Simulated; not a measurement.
# Ni2Ta2, PBE: a self-consistent calculation at fixed positions

Program: an electronic-structure code (development build), plane waves with its own PAW datasets. The cell is a known structure type with other elements put in, at an estimated volume. It was generated, and needn't be a real material.

## Input

Lengths are in Å, energies in eV and positions fractional. Keys for the starting density, mixing and convergence are left out.

```yaml
crystal:
  lattice:
    - [3.208659, 0.0, 0.0]
    - [-1.604329, 2.778785, 0.0]
    - [0.0, 0.0, 5.177226]
  atoms:
    - { symbol: Ni, position: [0.3333, 0.6667, 0.25] }
    - { symbol: Ni, position: [0.6666, 0.3333, 0.75] }
    - { symbol: Ta, position: [0.0, 0.0, 0.0] }
    - { symbol: Ta, position: [0.0, 0.0, 0.5] }
kpoints:
  mp_grid: { grid: [6, 6, 4], shift: [0.0, 0.0, 0.0] }
magnetization:
  spin_polarized: false
scf:
  occupations: { method: fermi_dirac }
  lower_state_search: "off"
hamiltonian:
  pseudopotentials: { kind: paw }
  xc: pbe
basis:
  ecutwfc: 420
```

## Result

- Free energy: -31536.8733 eV per cell, -7884.2183 eV per atom (its zero depends on the PAW datasets)
- Energy extrapolated to zero smearing: -31536.8066 eV per cell
- Valence electrons: 62
- k-points at the start of the run: 39
- Spin: not polarised

Electrons near each atom are the smooth valence density's integral over a sphere (radii in Å: Ni 1.38, Ta 1.40). The spheres may overlap, only waves up to 11 Å⁻¹ are summed, and the values aren't ionic charges.

| Atom | Electrons |
|---|---|
| Ni 1 | 19.36 |
| Ni 2 | 19.36 |
| Ta 3 | 12.36 |
| Ta 4 | 12.36 |

Long-wave Fourier components of the smooth valence density, as its integral over the cell times exp(-iG·r), in electrons:

| h k l | d, Å | Re | Im |
|---|---|---|---|
| 0 1 0 | 2.779 | -1.00 | 0.00 |
| 1 0 0 | 2.779 | -1.01 | 0.00 |
| 1 -1 0 | 2.779 | -1.01 | 0.00 |
| 0 0 2 | 2.589 | -14.3 | 0.00 |
| 0 1 1 | 2.448 | 21.0 | 0.00 |
| 0 1 -1 | 2.448 | -21.0 | 0.00 |
| 1 -1 1 | 2.448 | 21.0 | 0.01 |
| 1 -1 -1 | 2.448 | -21.0 | -0.01 |
| 1 0 1 | 2.448 | -21.0 | -0.01 |
| 1 0 -1 | 2.448 | 21.0 | 0.01 |
| 0 1 2 | 1.894 | 16.1 | 0.00 |
| 0 1 -2 | 1.894 | 16.1 | 0.00 |
| 1 0 2 | 1.894 | 16.1 | 0.00 |
| 1 0 -2 | 1.894 | 16.1 | 0.00 |

This state isn't known to be the ground state.
